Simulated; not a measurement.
# S4Nb2Na2, r2SCAN: a self-consistent calculation at fixed positions

Program: an electronic-structure code (development build), plane waves with its own PAW datasets. The cell matches entry 1538424 of the Crystallography Open Database, at 1.019 times its volume per atom.

## Input

Lengths are in Å, energies in eV and positions fractional. Keys for the starting density, mixing and convergence are left out.

```yaml
crystal:
  lattice:
    - [1.693769, 2.933693, 0.0]
    - [-1.693769, 2.933693, 0.0]
    - [0.0, 0.0, 14.612911]
  atoms:
    - { symbol: S, position: [0.3333, 0.3334, 0.142] }
    - { symbol: S, position: [0.6666, 0.6667, 0.642] }
    - { symbol: S, position: [0.3333, 0.3334, 0.358] }
    - { symbol: S, position: [0.6667, 0.6667, 0.858] }
    - { symbol: Nb, position: [0.0, 0.0, 0.25] }
    - { symbol: Nb, position: [0.0, 0.0, 0.75] }
    - { symbol: Na, position: [0.0, 0.0, 0.0] }
    - { symbol: Na, position: [0.0, 0.0, 0.5] }
kpoints:
  mp_grid: { grid: [6, 6, 2], shift: [0.0, 0.0, 0.0] }
magnetization:
  spin_polarized: false
scf:
  occupations: { method: methfessel_paxton, width: 0.1773 }
  lower_state_search: "off"
hamiltonian:
  pseudopotentials: { kind: paw }
  xc: r2scan
basis:
  ecutwfc: 500
```

## Result

- Free energy: -15739.1449 eV per cell, -1967.3931 eV per atom (its zero depends on the PAW datasets)
- Energy extrapolated to zero smearing: -15739.1450 eV per cell
- Valence electrons: 68
- k-points at the start of the run: 26
- Spin: not polarised

Electrons near each atom are the smooth valence density's integral over a sphere (radii in Å: S 1.32, Nb 1.40, Na 1.40). The spheres may overlap, only waves up to 11 Å⁻¹ are summed, and the values aren't ionic charges.

| Atom | Electrons |
|---|---|
| S 1 | 5.53 |
| S 2 | 5.53 |
| S 3 | 5.53 |
| S 4 | 5.53 |
| Nb 5 | 11.38 |
| Nb 6 | 11.38 |
| Na 7 | 8.32 |
| Na 8 | 8.32 |

Long-wave Fourier components of the smooth valence density, as its integral over the cell times exp(-iG·r), in electrons:

| h k l | d, Å | Re | Im |
|---|---|---|---|
| 0 0 2 | 7.306 | -10.7 | 0.00 |
| 0 0 4 | 3.653 | 17.7 | 0.00 |
| 0 1 0 | 2.934 | 21.3 | 0.00 |
| 1 0 0 | 2.934 | 21.3 | 0.00 |
| 1 1 0 | 2.934 | 21.3 | 0.00 |
| 0 1 1 | 2.876 | -6.59 | 0.00 |
| 0 1 -1 | 2.876 | 6.59 | 0.00 |
| 1 0 1 | 2.876 | -6.59 | 0.00 |
| 1 0 -1 | 2.876 | 6.59 | 0.00 |
| 1 1 1 | 2.876 | 6.59 | 0.00 |
| 1 1 -1 | 2.876 | -6.59 | 0.00 |
| 0 1 2 | 2.722 | 1.74 | 0.00 |
| 0 1 -2 | 2.722 | 1.74 | 0.00 |
| 1 0 2 | 2.722 | 1.74 | 0.00 |

This state isn't known to be the ground state.
